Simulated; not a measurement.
# O8I4Bi4Ba4, a composed functional: a self-consistent calculation at fixed positions

Program: an electronic-structure code (development build), plane waves with its own PAW datasets. The cell is strained, with displaced atoms. It was generated, and needn't be a real material.

## Input

Lengths are in Å, energies in eV and positions fractional. Keys for the starting density, mixing and convergence are left out.

```yaml
crystal:
  lattice:
    - [5.953622, -0.041601, 0.002188]
    - [3.025028, -7.219909, 0.061919]
    - [-0.004212, 0.101003, -11.734022]
  atoms:
    - { symbol: O, position: [0.272111, 0.99305, 0.997647] }
    - { symbol: O, position: [0.249357, 0.985214, 0.500327] }
    - { symbol: O, position: [0.757022, 0.002999, 0.248011] }
    - { symbol: O, position: [0.752725, 0.989451, 0.744058] }
    - { symbol: O, position: [0.74934, 0.999569, 0.992896] }
    - { symbol: O, position: [0.727231, 0.010813, 0.508857] }
    - { symbol: O, position: [0.243816, 0.006538, 0.247139] }
    - { symbol: O, position: [0.24319, 0.992566, 0.752672] }
    - { symbol: I, position: [0.738877, 0.505125, 0.372927] }
    - { symbol: I, position: [0.755348, 0.535993, 0.873179] }
    - { symbol: I, position: [0.243389, 0.491344, 0.125339] }
    - { symbol: I, position: [0.248479, 0.501074, 0.614974] }
    - { symbol: Bi, position: [0.063692, 0.857998, 0.379426] }
    - { symbol: Bi, position: [0.072474, 0.837265, 0.869265] }
    - { symbol: Bi, position: [0.94219, 0.132629, 0.131658] }
    - { symbol: Bi, position: [0.920807, 0.139522, 0.629026] }
    - { symbol: Ba, position: [0.403911, 0.186735, 0.375701] }
    - { symbol: Ba, position: [0.384819, 0.199399, 0.871186] }
    - { symbol: Ba, position: [0.604247, 0.793912, 0.129648] }
    - { symbol: Ba, position: [0.602458, 0.797695, 0.621632] }
kpoints:
  mp_grid: { grid: [4, 3, 2], shift: [0.5, 0.0, 0.5] }
magnetization:
  spin_polarized: false
scf:
  occupations: { method: fermi_dirac }
  lower_state_search: "off"
hamiltonian:
  pseudopotentials: { kind: paw }
  xc: { exchange: r2scan, correlation: pbe }
basis:
  ecutwfc: 500
```

## Result

- Free energy: -108169.5940 eV per cell, -5408.4797 eV per atom (its zero depends on the PAW datasets)
- Energy extrapolated to zero smearing: -108169.5940 eV per cell
- Valence electrons: 216
- k-points at the start of the run: 12
- Spin: not polarised

Electrons near each atom are the smooth valence density's integral over a sphere (radii in Å: O 0.95, I 1.40, Bi 1.40, Ba 1.40). The spheres may overlap, only waves up to 11 Å⁻¹ are summed, and the values aren't ionic charges.

| Atom | Electrons |
|---|---|
| O 1 | 5.63 |
| O 2 | 5.67 |
| O 3 | 5.69 |
| O 4 | 5.67 |
| O 5 | 5.62 |
| O 6 | 5.68 |
| O 7 | 5.70 |
| O 8 | 5.66 |
| I 9 | 15.14 |
| I 10 | 15.15 |
| I 11 | 15.14 |
| I 12 | 15.14 |
| Bi 13 | 12.55 |
| Bi 14 | 12.52 |
| Bi 15 | 12.62 |
| Bi 16 | 12.59 |
| Ba 17 | 7.45 |
| Ba 18 | 7.42 |
| Ba 19 | 7.42 |
| Ba 20 | 7.46 |

Long-wave Fourier components of the smooth valence density, as the integral over the cell of the density times exp(-iG·r), in electrons:

| h k l | d, Å | Re | Im |
|---|---|---|---|
| 0 0 1 | 11.733 | -1.90 | 0.25 |
| 0 1 0 | 7.198 | 27.4 | 5.90 |
| 0 1 -1 | 6.182 | 3.50 | 1.40 |
| 0 1 1 | 6.089 | -4.68 | 2.15 |
| 0 0 2 | 5.866 | -1.12 | -0.48 |
| 1 1 0 | 5.528 | 14.4 | 1.65 |
| 1 0 0 | 5.475 | 20.4 | -0.12 |
| 1 1 -1 | 5.014 | -3.57 | 0.74 |
| 1 1 1 | 4.987 | -7.11 | -3.03 |
| 1 0 1 | 4.973 | 0.87 | -0.58 |
| 1 0 -1 | 4.950 | 2.39 | -1.79 |
| 0 1 -2 | 4.586 | 13.2 | 2.29 |
| 0 1 2 | 4.510 | -17.3 | -0.22 |
| 1 1 -2 | 4.037 | -22.1 | 5.43 |

This state isn't known to be the ground state.
